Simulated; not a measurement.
# S4Bi3Ta, a composed functional: a self-consistent calculation at fixed positions

Program: an electronic-structure code (development build), plane waves with its own PAW datasets. The cell is a known structure type with other elements put in, at an estimated volume. It was generated, and needn't be a real material.

## Input

Lengths are in Å, energies in eV and positions fractional. Keys for the starting density, mixing and convergence are left out.

```yaml
crystal:
  lattice:
    - [-3.853872, 3.853872, 3.853872]
    - [3.853872, -3.853872, 3.853872]
    - [3.853872, 3.853872, -3.853872]
  atoms:
    - { symbol: S, position: [0.36, 0.36, 0.36] }
    - { symbol: S, position: [0.64, 0.0, 0.0] }
    - { symbol: S, position: [0.0, 0.0, 0.64] }
    - { symbol: S, position: [0.0, 0.64, 0.0] }
    - { symbol: Bi, position: [0.0, 0.5, 0.5] }
    - { symbol: Bi, position: [0.5, 0.0, 0.5] }
    - { symbol: Bi, position: [0.5, 0.5, 0.0] }
    - { symbol: Ta, position: [0.0, 0.0, 0.0] }
kpoints:
  mp_grid: { grid: [4, 4, 4], shift: [0.5, 0.5, 0.5] }
magnetization:
  spin_polarized: false
scf:
  occupations: { method: fermi_dirac, width: 0.0137 }
  lower_state_search: "off"
hamiltonian:
  pseudopotentials: { kind: paw }
  xc:
    exchange: { pbe: { weight: 1.0, kappa: 0.541, mu: 0.1622 } }
    correlation: lyp
basis:
  ecutwfc: 420
```

## Result

- Free energy: -50206.4480 eV per cell, -6275.8060 eV per atom (its zero depends on the PAW datasets)
- Energy extrapolated to zero smearing: -50206.4463 eV per cell
- Valence electrons: 82
- k-points at the start of the run: 6
- Spin: not polarised

Electrons near each atom are the smooth valence density's integral over a sphere (radii in Å: S 1.32, Bi 1.40, Ta 1.40). The spheres may overlap, only waves up to 11 Å⁻¹ are summed, and the values aren't ionic charges.

| Atom | Electrons |
|---|---|
| S 1 | 5.22 |
| S 2 | 5.22 |
| S 3 | 5.22 |
| S 4 | 5.22 |
| Bi 5 | 12.59 |
| Bi 6 | 12.59 |
| Bi 7 | 12.59 |
| Ta 8 | 11.14 |

Long-wave Fourier components of the smooth valence density, as its integral over the cell times exp(-iG·r), in electrons:

| h k l | d, Å | Re | Im |
|---|---|---|---|
| 1 0 -1 | 5.450 | 1.59 | 0.00 |
| 1 -1 0 | 5.450 | 1.59 | 0.00 |
| 0 0 1 | 5.450 | 1.59 | 0.00 |
| 0 1 0 | 5.450 | 1.59 | 0.00 |
| 0 1 -1 | 5.450 | 1.59 | 0.00 |
| 1 0 0 | 5.450 | 1.59 | 0.00 |
| 1 -1 -1 | 3.854 | 28.3 | 0.00 |
| 1 1 -1 | 3.854 | 28.3 | 0.00 |
| 1 -1 1 | 3.854 | 28.3 | 0.00 |
| 1 0 -2 | 3.147 | -2.60 | 7.20 |
| 1 -2 0 | 3.147 | -2.60 | 7.20 |
| 1 -2 1 | 3.147 | -2.60 | 7.20 |
| 2 0 -1 | 3.147 | -2.60 | -7.20 |
| 2 -1 0 | 3.147 | -2.60 | -7.20 |

This state isn't known to be the ground state.
